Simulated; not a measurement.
# PHf, HSE06: a self-consistent calculation at fixed positions

Program: an electronic-structure code (development build), plane waves with its own PAW datasets. The cell is a known structure type with other elements put in, then strained and with its atoms displaced. It was generated, and needn't be a real material.

## Input

Lengths are in Å, energies in eV and positions fractional. Keys for the starting density, mixing and convergence are left out.

```yaml
crystal:
  lattice:
    - [-0.022717, 2.655622, 2.580809]
    - [2.683198, -0.128529, 2.686621]
    - [2.574177, 2.652413, -0.019508]
  atoms:
    - { symbol: P, position: [0.014285, 0.911056, 0.070156] }
    - { symbol: Hf, position: [0.486975, 0.522102, 0.486913] }
kpoints:
  mp_grid: { grid: [4, 3, 4], shift: [0, 0, 0] }
magnetization:
  spin_polarized: false
scf:
  occupations: { method: fermi_dirac }
hamiltonian:
  pseudopotentials: { kind: paw }
  xc: hse06
basis:
  ecutwfc: 420
```

## Result

The hybrid ran on the mesh above. Its free energy and density were then corrected to a 6×6×6 mesh, by adding the change that a PBE run showed between the two meshes.

- Free energy: -16479.7815 eV per cell, -8239.8907 eV per atom (its zero depends on the PAW datasets)
- Valence electrons: 31
- k-points at the start of the run: 26
- Spin: not polarised

Electrons near each atom are the smooth valence density's integral over a sphere (radii in Å: P 1.39, Hf 1.40). The spheres may overlap, only waves up to 11 Å⁻¹ are summed, and the values aren't ionic charges.

| Atom | Electrons |
|---|---|
| P 1 | 4.99 |
| Hf 2 | 24.03 |

Long-wave Fourier components of the smooth valence density, as the integral over the cell of the density times exp(-iG·r), in electrons:

| h k l | d, Å | Re | Im |
|---|---|---|---|
| 0 1 0 | 3.211 | -16.1 | 3.72 |
| 1 0 0 | 3.046 | -15.5 | -1.63 |
| 0 0 1 | 3.041 | -15.7 | -2.31 |
| 1 1 1 | 3.014 | -15.5 | -0.38 |
| 1 0 1 | 2.714 | 17.1 | 1.94 |
| 1 1 0 | 2.640 | 16.9 | -0.33 |
| 0 1 1 | 2.637 | 17.0 | -0.75 |
| 1 -1 0 | 1.938 | 11.6 | 2.37 |
| 0 1 -1 | 1.937 | 11.5 | -2.31 |
| 1 2 1 | 1.895 | 11.4 | -1.15 |
| 2 1 1 | 1.851 | 11.0 | 1.17 |
| 1 1 2 | 1.847 | 11.0 | 1.11 |
| 1 0 -1 | 1.837 | 11.0 | 0.05 |
| 1 -1 1 | 1.677 | -9.27 | -2.75 |

This state isn't known to be the ground state.
